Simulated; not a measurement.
# O8Ag2Ca2, r2SCAN: a self-consistent calculation at fixed positions

Program: an electronic-structure code (development build), plane waves with its own PAW datasets. The cell is a crystal's, with a point defect. It was generated, and needn't be a real material.

## Input

Lengths are in Å, energies in eV and positions fractional. Keys for the starting density, mixing and convergence are left out.

```yaml
crystal:
  lattice:
    - [3.20794, 5.486977, -0.015853]
    - [-3.256457, 5.514989, 0.022654]
    - [-0.015739, -3.664068, 5.27572]
  atoms:
    - { symbol: O, position: [0.916975, 0.395317, 0.221164] }
    - { symbol: O, position: [0.857894, 0.895026, 0.193042] }
    - { symbol: O, position: [0.372693, 0.919255, 0.193078] }
    - { symbol: O, position: [0.133751, 0.57835, 0.831165] }
    - { symbol: O, position: [0.535518, 0.068014, 0.7757] }
    - { symbol: O, position: [0.106914, 0.120685, 0.818478] }
    - { symbol: O, position: [0.354976, 0.426505, 0.163366] }
    - { symbol: O, position: [0.599258, 0.562897, 0.763075] }
    - { symbol: Ag, position: [0.495256, 0.496316, 0.988808] }
    - { symbol: Ag, position: [0.547188, 0.945279, 0.976166] }
    - { symbol: Ca, position: [0.14757, 0.1545, 0.436579] }
    - { symbol: Ca, position: [0.903097, 0.885187, 0.627352] }
kpoints:
  mp_grid: { grid: [4, 4, 4], shift: [0.0, 0.5, 0.0] }
magnetization:
  spin_polarized: false
scf:
  occupations: { method: gaussian, width: 0.0573 }
  lower_state_search: "off"
hamiltonian:
  pseudopotentials: { kind: paw }
  xc: r2scan
basis:
  ecutwfc: 500
```

## Result

- Free energy: -23379.7195 eV per cell, -1948.3100 eV per atom (its zero depends on the PAW datasets)
- Energy extrapolated to zero smearing: -23379.7070 eV per cell
- Valence electrons: 106
- k-points at the start of the run: 32
- Spin: not polarised

Electrons near each atom are the smooth valence density's integral over a sphere (radii in Å: O 0.95, Ag 1.40, Ca 1.40). The spheres may overlap, only waves up to 11 Å⁻¹ are summed, and the values aren't ionic charges.

| Atom | Electrons |
|---|---|
| O 1 | 5.43 |
| O 2 | 5.64 |
| O 3 | 5.47 |
| O 4 | 5.49 |
| O 5 | 5.69 |
| O 6 | 5.46 |
| O 7 | 5.28 |
| O 8 | 5.39 |
| Ag 9 | 18.27 |
| Ag 10 | 18.97 |
| Ca 11 | 8.67 |
| Ca 12 | 8.61 |

Long-wave Fourier components of the smooth valence density, as its integral over the cell times exp(-iG·r), in electrons:

| h k l | d, Å | Re | Im |
|---|---|---|---|
| 0 1 0 | 5.293 | 8.28 | 2.62 |
| 0 0 1 | 5.278 | 33.5 | 6.36 |
| 1 0 0 | 5.223 | -21.0 | -1.94 |
| 1 1 -1 | 5.194 | 6.90 | 2.48 |
| 1 0 -1 | 4.566 | -32.4 | 6.68 |
| 0 1 -1 | 4.545 | -4.10 | 4.07 |
| 1 1 0 | 4.520 | -4.88 | -0.91 |
| 0 1 1 | 3.248 | -11.4 | 7.76 |
| 1 -1 0 | 3.232 | 14.2 | 9.79 |
| 1 1 -2 | 3.211 | -9.30 | 5.03 |
| 1 0 1 | 3.208 | -33.8 | -2.54 |
| 1 2 -1 | 3.202 | -14.6 | -5.39 |
| 2 1 -1 | 3.178 | 12.3 | -14.0 |
| 1 -1 -1 | 2.771 | -6.95 | 6.07 |

This state isn't known to be the ground state.
